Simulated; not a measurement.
# Cu4F8, r2SCAN +U: a self-consistent calculation at fixed positions

Program: an electronic-structure code (development build), plane waves with its own PAW datasets. The cell matches entry 9009094 of the Crystallography Open Database, at 1.002 times its volume per atom.

## Input

Lengths are in Å, energies in eV and positions fractional. Keys for the starting density, mixing and convergence are left out.

```yaml
crystal:
  lattice:
    - [4.20685372, 0.0, 3.29947016]
    - [0.0, 4.54267119, 0.0]
    - [4.97854749, 0.0, -3.29947016]
  atoms:
    - { symbol: Cu, position: [0.0, 0.0, 0.0], spin: 1.0 }
    - { symbol: Cu, position: [0.5, 0.0, 0.5], spin: -1.0 }
    - { symbol: Cu, position: [0.0, 0.5, 0.5], spin: 1.0 }
    - { symbol: Cu, position: [0.5, 0.5, 0.0], spin: -1.0 }
    - { symbol: F, position: [0.172, 0.3, 0.128] }
    - { symbol: F, position: [0.672, 0.3, 0.628] }
    - { symbol: F, position: [0.328, 0.8, 0.872] }
    - { symbol: F, position: [0.828, 0.8, 0.372] }
    - { symbol: F, position: [0.328, 0.7, 0.372] }
    - { symbol: F, position: [0.828, 0.7, 0.872] }
    - { symbol: F, position: [0.172, 0.2, 0.628] }
    - { symbol: F, position: [0.672, 0.2, 0.128] }
kpoints:
  mp_grid: { grid: [4, 4, 3], shift: [0.5, 0.5, 0.0] }
magnetization:
  spin_polarized: true
scf:
  occupations: { method: gaussian, width: 0.1667 }
hamiltonian:
  pseudopotentials: { kind: paw }
  xc: r2scan
  hubbard:
    projectors: all-electron-ortho-atomic
    sites: [{ species: Cu, l: d, u_eff: 4.39 }]
basis:
  ecutwfc: 500
```

## Result

- Free energy: -32999.6762 eV per cell, -2749.9730 eV per atom (its zero depends on the PAW datasets)
- Energy extrapolated to zero smearing: -32999.6762 eV per cell
- Valence electrons: 132
- k-points at the start of the run: 12
- Spin: collinear
- Total spin moment of the cell: about 0.0 μB

Electrons near each atom are the smooth valence density's integral over a sphere (radii in Å: Cu 1.40, F 0.96). The spheres may overlap, only waves up to 11 Å⁻¹ are summed, and the values aren't ionic charges. The spin moments are the program's own, from other spheres that don't overlap.

| Atom | Electrons | Spin moment, μB |
|---|---|---|
| Cu 1 | 18.80 | 0.82 |
| Cu 2 | 18.80 | -0.82 |
| Cu 3 | 18.80 | 0.82 |
| Cu 4 | 18.80 | -0.82 |
| F 5 | 6.76 | 0.00 |
| F 6 | 6.76 | 0.00 |
| F 7 | 6.76 | 0.00 |
| F 8 | 6.76 | 0.00 |
| F 9 | 6.76 | 0.00 |
| F 10 | 6.76 | 0.00 |
| F 11 | 6.76 | 0.00 |
| F 12 | 6.76 | 0.00 |

Long-wave Fourier components of the smooth valence density, as its integral over the cell times exp(-iG·r), in electrons:

| h k l | d, Å | Re | Im |
|---|---|---|---|
| 1 1 1 | 3.219 | 63.2 | 0.00 |
| 1 -1 1 | 3.219 | 63.2 | 0.00 |
| 0 0 2 | 2.834 | 54.3 | 0.00 |
| 1 1 -1 | 2.670 | 42.2 | 0.00 |
| 1 -1 -1 | 2.670 | 42.2 | 0.00 |
| 2 0 0 | 2.537 | 31.0 | 0.00 |
| 0 1 2 | 2.405 | -36.0 | 0.00 |
| 0 1 -2 | 2.405 | 36.0 | 0.00 |
| 2 0 2 | 2.281 | 20.6 | 0.00 |
| 0 2 0 | 2.271 | 20.5 | 0.00 |
| 2 1 0 | 2.215 | -28.1 | 0.00 |
| 2 -1 0 | 2.215 | 28.1 | 0.00 |
| 2 1 2 | 2.038 | 18.4 | 0.00 |
| 2 -1 2 | 2.038 | -18.4 | 0.00 |

This state isn't known to be the ground state.
